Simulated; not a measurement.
# IrLa2In8, r2SCAN: a self-consistent calculation at fixed positions

Program: an electronic-structure code (development build), plane waves with its own PAW datasets. The cell is disordered. It was generated, and needn't be a real material.

## Input

Lengths are in Å, energies in eV and positions fractional. Keys for the starting density, mixing and convergence are left out.

```yaml
crystal:
  lattice:
    - [6.282291, -0.351616, 0.008162]
    - [-0.689354, 6.489971, 1.406136]
    - [-0.787984, 0.134799, 7.672329]
  atoms:
    - { symbol: Ir, position: [0.798043, 0.408874, 0.680774] }
    - { symbol: La, position: [0.234052, 0.705227, 0.797197] }
    - { symbol: La, position: [0.704328, 0.718914, 0.204373] }
    - { symbol: In, position: [0.278798, 0.245824, 0.730829] }
    - { symbol: In, position: [0.939923, 0.175266, 0.460031] }
    - { symbol: In, position: [0.118425, 0.314681, 0.126129] }
    - { symbol: In, position: [0.47978, 0.193243, 0.434786] }
    - { symbol: In, position: [0.523412, 0.192436, 0.068921] }
    - { symbol: In, position: [0.65643, 0.807172, 0.584627] }
    - { symbol: In, position: [0.208957, 0.721918, 0.229706] }
    - { symbol: In, position: [0.891726, 0.99979, 0.845471] }
kpoints:
  mp_grid: { grid: [3, 3, 3], shift: [0.5, 0.0, 0.5] }
magnetization:
  spin_polarized: false
scf:
  occupations: { method: fermi_dirac }
  lower_state_search: "off"
hamiltonian:
  pseudopotentials: { kind: paw }
  xc: r2scan
basis:
  ecutwfc: 500
```

## Result

- Free energy: -69372.3837 eV per cell, -6306.5803 eV per atom (its zero depends on the PAW datasets)
- Energy extrapolated to zero smearing: -69372.2667 eV per cell
- Valence electrons: 143
- k-points at the start of the run: 14
- Spin: not polarised

Electrons near each atom are the smooth valence density's integral over a sphere (radii in Å: Ir 1.40, La 1.40, In 1.40). The spheres may overlap, only waves up to 11 Å⁻¹ are summed, and the values aren't ionic charges.

| Atom | Electrons |
|---|---|
| Ir 1 | 15.69 |
| La 2 | 8.17 |
| La 3 | 8.18 |
| In 4 | 11.53 |
| In 5 | 11.55 |
| In 6 | 11.48 |
| In 7 | 11.50 |
| In 8 | 11.44 |
| In 9 | 11.60 |
| In 10 | 11.46 |
| In 11 | 11.59 |

Long-wave Fourier components of the smooth valence density, as its integral over the cell times exp(-iG·r), in electrons:

| h k l | d, Å | Re | Im |
|---|---|---|---|
| 0 0 1 | 7.477 | -8.00 | 8.92 |
| 0 1 0 | 6.424 | 5.50 | -22.9 |
| 1 0 0 | 6.200 | 2.79 | 5.31 |
| 0 1 1 | 5.526 | 4.70 | 4.01 |
| 1 0 -1 | 4.938 | 16.4 | -21.9 |
| 1 -1 0 | 4.804 | 0.23 | 5.80 |
| 1 0 1 | 4.622 | -8.17 | -9.19 |
| 1 -1 -1 | 4.520 | -0.57 | -8.51 |
| 0 1 -1 | 4.407 | -6.00 | 3.31 |
| 1 1 0 | 4.183 | -7.14 | 4.03 |
| 1 1 1 | 3.819 | 9.89 | 17.7 |
| 0 0 2 | 3.739 | -13.3 | -17.8 |
| 1 -1 1 | 3.689 | 1.06 | 6.59 |
| 0 1 2 | 3.603 | 13.4 | 0.56 |

This state isn't known to be the ground state.
